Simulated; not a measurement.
# SiTe2, r2SCAN: a self-consistent calculation at fixed positions

Program: an electronic-structure code (development build), plane waves with its own PAW datasets. The cell matches entry 9009119 of the Crystallography Open Database, at 0.992 times its volume per atom.

## Input

Lengths are in Å, energies in eV and positions fractional. Keys for the starting density, mixing and convergence are left out.

```yaml
crystal:
  lattice:
    - [4.26776758, 0.0, 0.0]
    - [-2.13388379, 3.69599641, 0.0]
    - [0.0, 0.0, 6.69082253]
  atoms:
    - { symbol: Si, position: [0.0, 0.0, 0.0] }
    - { symbol: Te, position: [0.33333, 0.66667, 0.265] }
    - { symbol: Te, position: [0.66667, 0.33333, 0.735] }
kpoints:
  mp_grid: { grid: [5, 5, 3], shift: [0.0, 0.0, 0.5] }
magnetization:
  spin_polarized: false
scf:
  occupations: { method: fermi_dirac, width: 0.0161 }
  lower_state_search: "off"
hamiltonian:
  pseudopotentials: { kind: paw }
  xc: r2scan
basis:
  ecutwfc: 500
```

## Result

- Free energy: -14627.3985 eV per cell, -4875.7995 eV per atom (its zero depends on the PAW datasets)
- Energy extrapolated to zero smearing: -14627.3970 eV per cell
- Valence electrons: 36
- k-points at the start of the run: 12
- Spin: not polarised

Electrons near each atom are the smooth valence density's integral over a sphere (radii in Å: Si 1.40, Te 1.40). The spheres may overlap, only waves up to 11 Å⁻¹ are summed, and the values aren't ionic charges.

| Atom | Electrons |
|---|---|
| Si 1 | 2.68 |
| Te 2 | 13.91 |
| Te 3 | 13.91 |

Long-wave Fourier components of the smooth valence density, as its integral over the cell times exp(-iG·r), in electrons:

| h k l | d, Å | Re | Im |
|---|---|---|---|
| 0 0 1 | 6.691 | 0.35 | 0.00 |
| 1 0 0 | 3.696 | -9.39 | 0.00 |
| 0 1 0 | 3.696 | -9.39 | 0.00 |
| 1 -1 0 | 3.696 | -9.39 | 0.00 |
| 0 0 2 | 3.345 | -18.8 | 0.00 |
| 1 0 1 | 3.235 | -15.1 | 0.00 |
| 1 0 -1 | 3.235 | 19.2 | 0.00 |
| 0 1 1 | 3.235 | 19.2 | 0.00 |
| 0 1 -1 | 3.235 | -15.1 | 0.00 |
| 1 -1 1 | 3.235 | 19.2 | 0.00 |
| 1 -1 -1 | 3.235 | -15.1 | 0.00 |
| 0 1 2 | 2.480 | 5.49 | 0.00 |
| 0 1 -2 | 2.480 | 10.5 | 0.00 |
| 1 0 2 | 2.480 | 10.5 | 0.00 |

This state isn't known to be the ground state.
